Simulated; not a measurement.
# O5Co2Ba2, a composed functional: a self-consistent calculation at fixed positions

Program: an electronic-structure code (development build), plane waves with its own PAW datasets. The cell is a crystal's, with a point defect. It was generated, and needn't be a real material.

## Input

Lengths are in Å, energies in eV and positions fractional. Keys for the starting density, mixing and convergence are left out.

```yaml
crystal:
  lattice:
    - [2.874249, 4.94675, 0.004942]
    - [-2.877904, 4.94886, -0.012493]
    - [0.014677, -0.00367, 4.803468]
  atoms:
    - { symbol: O, position: [0.292214, 0.86402, 0.466591] }
    - { symbol: O, position: [0.829488, 0.898677, 0.453793] }
    - { symbol: O, position: [0.860126, 0.285305, 0.491246] }
    - { symbol: Co, position: [0.974138, 0.024057, 0.254898] }
    - { symbol: Co, position: [0.048943, 0.970016, 0.731363] }
    - { symbol: Ba, position: [0.386452, 0.329187, 0.490501] }
    - { symbol: Ba, position: [0.658379, 0.6498, 0.000806] }
    - { symbol: O, position: [0.695163, 0.093018, 0.979863] }
    - { symbol: O, position: [0.116404, 0.138005, 0.000692] }
kpoints:
  mp_grid: { grid: [4, 4, 4], shift: [0.5, 0.5, 0.0] }
magnetization:
  spin_polarized: false
scf:
  occupations: { method: fermi_dirac }
  lower_state_search: "off"
hamiltonian:
  pseudopotentials: { kind: paw }
  xc: { exchange: r2scan, correlation: pbe }
basis:
  ecutwfc: 500
```

## Result

- Free energy: -25035.1036 eV per cell, -2781.6782 eV per atom (its zero depends on the PAW datasets)
- Energy extrapolated to zero smearing: -25035.0056 eV per cell
- Valence electrons: 84
- k-points at the start of the run: 32
- Spin: not polarised

Electrons near each atom are the smooth valence density's integral over a sphere (radii in Å: O 0.95, Co 1.39, Ba 1.40). The spheres may overlap, only waves up to 11 Å⁻¹ are summed, and the values aren't ionic charges.

| Atom | Electrons |
|---|---|
| O 1 | 5.77 |
| O 2 | 5.83 |
| O 3 | 5.75 |
| Co 4 | 19.20 |
| Co 5 | 17.97 |
| Ba 6 | 7.39 |
| Ba 7 | 7.34 |
| O 8 | 5.65 |
| O 9 | 5.80 |

Long-wave Fourier components of the smooth valence density, as its integral over the cell times exp(-iG·r), in electrons:

| h k l | d, Å | Re | Im |
|---|---|---|---|
| 0 1 0 | 4.974 | 37.6 | -5.13 |
| 1 0 0 | 4.971 | 27.4 | 4.40 |
| 1 1 0 | 4.948 | 32.7 | -4.94 |
| 0 0 1 | 4.803 | -7.40 | -2.80 |
| 0 1 -1 | 3.466 | 2.11 | 0.13 |
| 1 0 1 | 3.462 | 2.78 | 3.89 |
| 1 1 -1 | 3.449 | -8.14 | -4.61 |
| 1 0 -1 | 3.447 | -8.92 | 5.95 |
| 0 1 1 | 3.445 | -3.88 | -2.37 |
| 1 1 1 | 3.444 | -4.90 | -5.45 |
| 1 -1 0 | 2.876 | 25.2 | 1.74 |
| 1 2 0 | 2.862 | 27.1 | 0.13 |
| 2 1 0 | 2.861 | 17.2 | -7.81 |
| 0 2 0 | 2.487 | 17.0 | 2.50 |

This state isn't known to be the ground state.
